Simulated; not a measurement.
# Ge4Ba4Pt4, r2SCAN with spin-orbit coupling: a self-consistent calculation at fixed positions

Program: an electronic-structure code (development build), plane waves with its own PAW datasets. The cell is strained, with displaced atoms. It was generated, and needn't be a real material.

## Input

Lengths are in Å, energies in eV and positions fractional. Keys for the starting density, mixing and convergence are left out.

```yaml
crystal:
  lattice:
    - [6.646238, 0.007159, 0.004207]
    - [0.007159, 6.647622, -0.004391]
    - [0.004207, -0.004391, 6.647643]
  atoms:
    - { symbol: Ge, position: [0.826211, 0.854057, 0.843896] }
    - { symbol: Ge, position: [0.664562, 0.165562, 0.354592] }
    - { symbol: Ge, position: [0.354945, 0.670221, 0.162131] }
    - { symbol: Ge, position: [0.149087, 0.359678, 0.653876] }
    - { symbol: Ba, position: [0.130133, 0.148715, 0.139329] }
    - { symbol: Ba, position: [0.369854, 0.844126, 0.625433] }
    - { symbol: Ba, position: [0.634823, 0.36799, 0.858984] }
    - { symbol: Ba, position: [0.862862, 0.624923, 0.37247] }
    - { symbol: Pt, position: [0.420538, 0.408108, 0.424852] }
    - { symbol: Pt, position: [0.093259, 0.587751, 0.900806] }
    - { symbol: Pt, position: [0.912055, 0.094787, 0.578142] }
    - { symbol: Pt, position: [0.599908, 0.907948, 0.091985] }
kpoints:
  mp_grid: { grid: [3, 3, 3], shift: [0.0, 0.0, 0.0] }
magnetization:
  noncollinear: true
  spin_orbit: true
scf:
  occupations: { method: fermi_dirac }
hamiltonian:
  pseudopotentials: { kind: paw_fr }
  xc: r2scan
basis:
  ecutwfc: 500
```

## Result

- Free energy: -91063.4950 eV per cell, -7588.6246 eV per atom (its zero depends on the PAW datasets)
- Energy extrapolated to zero smearing: -91063.4460 eV per cell
- Valence electrons: 168
- k-points at the start of the run: 14
- Spin: spinor wavefunctions, with every site's spin moment under 0.01 μB

Electrons near each atom are the smooth valence density's integral over a sphere (radii in Å: Ge 1.40, Ba 1.40, Pt 1.40). The spheres may overlap, only waves up to 11 Å⁻¹ are summed, and the values aren't ionic charges.

| Atom | Electrons |
|---|---|
| Ge 1 | 13.37 |
| Ge 2 | 13.50 |
| Ge 3 | 13.29 |
| Ge 4 | 13.52 |
| Ba 5 | 7.38 |
| Ba 6 | 7.40 |
| Ba 7 | 7.38 |
| Ba 8 | 7.42 |
| Pt 9 | 17.25 |
| Pt 10 | 17.20 |
| Pt 11 | 17.26 |
| Pt 12 | 17.28 |

Long-wave Fourier components of the smooth valence density, as its integral over the cell times exp(-iG·r), in electrons:

| h k l | d, Å | Re | Im |
|---|---|---|---|
| 0 0 1 | 6.648 | -4.24 | 1.00 |
| 0 1 0 | 6.648 | -2.21 | -0.14 |
| 1 0 0 | 6.646 | -1.04 | 3.61 |
| 1 1 0 | 4.705 | 1.67 | 33.5 |
| 0 1 -1 | 4.704 | 2.51 | 40.0 |
| 1 0 1 | 4.703 | 1.03 | 34.5 |
| 0 1 1 | 4.697 | 2.16 | 33.4 |
| 1 0 -1 | 4.697 | -1.64 | -34.1 |
| 1 -1 0 | 4.695 | -1.39 | 40.1 |
| 1 1 -1 | 3.841 | -17.2 | 9.49 |
| 1 1 1 | 3.840 | -25.6 | -10.8 |
| 1 -1 1 | 3.838 | -17.5 | 8.62 |
| 1 -1 -1 | 3.832 | -14.8 | -5.65 |
| 0 0 2 | 3.324 | 5.76 | 0.79 |

This state isn't known to be the ground state.
